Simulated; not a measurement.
# HC2, PBE: a self-consistent calculation at fixed positions

Program: an electronic-structure code (development build), plane waves with its own PAW datasets. The cell is a known structure type with other elements put in, at an estimated volume. It was generated, and needn't be a real material.

## Input

Lengths are in Å, energies in eV and positions fractional. Keys for the starting density, mixing and convergence are left out.

```yaml
crystal:
  lattice:
    - [0.0, 2.855937, 0.0]
    - [2.855937, 0.0, 0.0]
    - [1.427968, 1.427968, -2.403131]
  atoms:
    - { symbol: H, position: [0.0, 0.0, 0.0] }
    - { symbol: C, position: [0.3951, 0.3951, 0.2098] }
    - { symbol: C, position: [0.6049, 0.6049, 0.7902] }
kpoints:
  mp_grid: { grid: [7, 7, 7], shift: [0.0, 0.0, 0.5] }
magnetization:
  spin_polarized: false
scf:
  occupations: { method: fermi_dirac }
  lower_state_search: "off"
hamiltonian:
  pseudopotentials: { kind: paw }
  xc: pbe
basis:
  ecutwfc: 420
```

## Result

- Free energy: -505.4377 eV per cell, -168.4792 eV per atom (its zero depends on the PAW datasets)
- Energy extrapolated to zero smearing: -505.4260 eV per cell
- Valence electrons: 9
- k-points at the start of the run: 40
- Spin: not polarised

Electrons near each atom are the smooth valence density's integral over a sphere (radii in Å: H 0.66, C 1.06). The spheres may overlap, only waves up to 11 Å⁻¹ are summed, and the values aren't ionic charges.

| Atom | Electrons |
|---|---|
| H 1 | 0.38 |
| C 2 | 4.82 |
| C 3 | 4.82 |

Long-wave Fourier components of the smooth valence density, as its integral over the cell times exp(-iG·r), in electrons:

| h k l | d, Å | Re | Im |
|---|---|---|---|
| 0 1 1 | 2.455 | -2.62 | 0.00 |
| 1 0 1 | 2.455 | -2.62 | 0.00 |
| 0 1 0 | 2.455 | -2.62 | 0.00 |
| 1 0 0 | 2.455 | -2.62 | 0.00 |
| 0 0 1 | 2.403 | 1.51 | 0.00 |
| 1 -1 0 | 2.019 | 2.92 | 0.00 |
| 1 1 1 | 2.019 | 2.92 | 0.00 |
| 1 1 2 | 1.546 | 0.69 | 0.00 |
| 1 -1 1 | 1.546 | 0.69 | 0.00 |
| 1 -1 -1 | 1.546 | 0.69 | 0.00 |
| 1 1 0 | 1.546 | 0.69 | 0.00 |
| 0 2 1 | 1.428 | 1.12 | 0.00 |
| 2 0 1 | 1.428 | 1.12 | 0.00 |
| 0 1 2 | 1.397 | -0.09 | 0.00 |

This state isn't known to be the ground state.
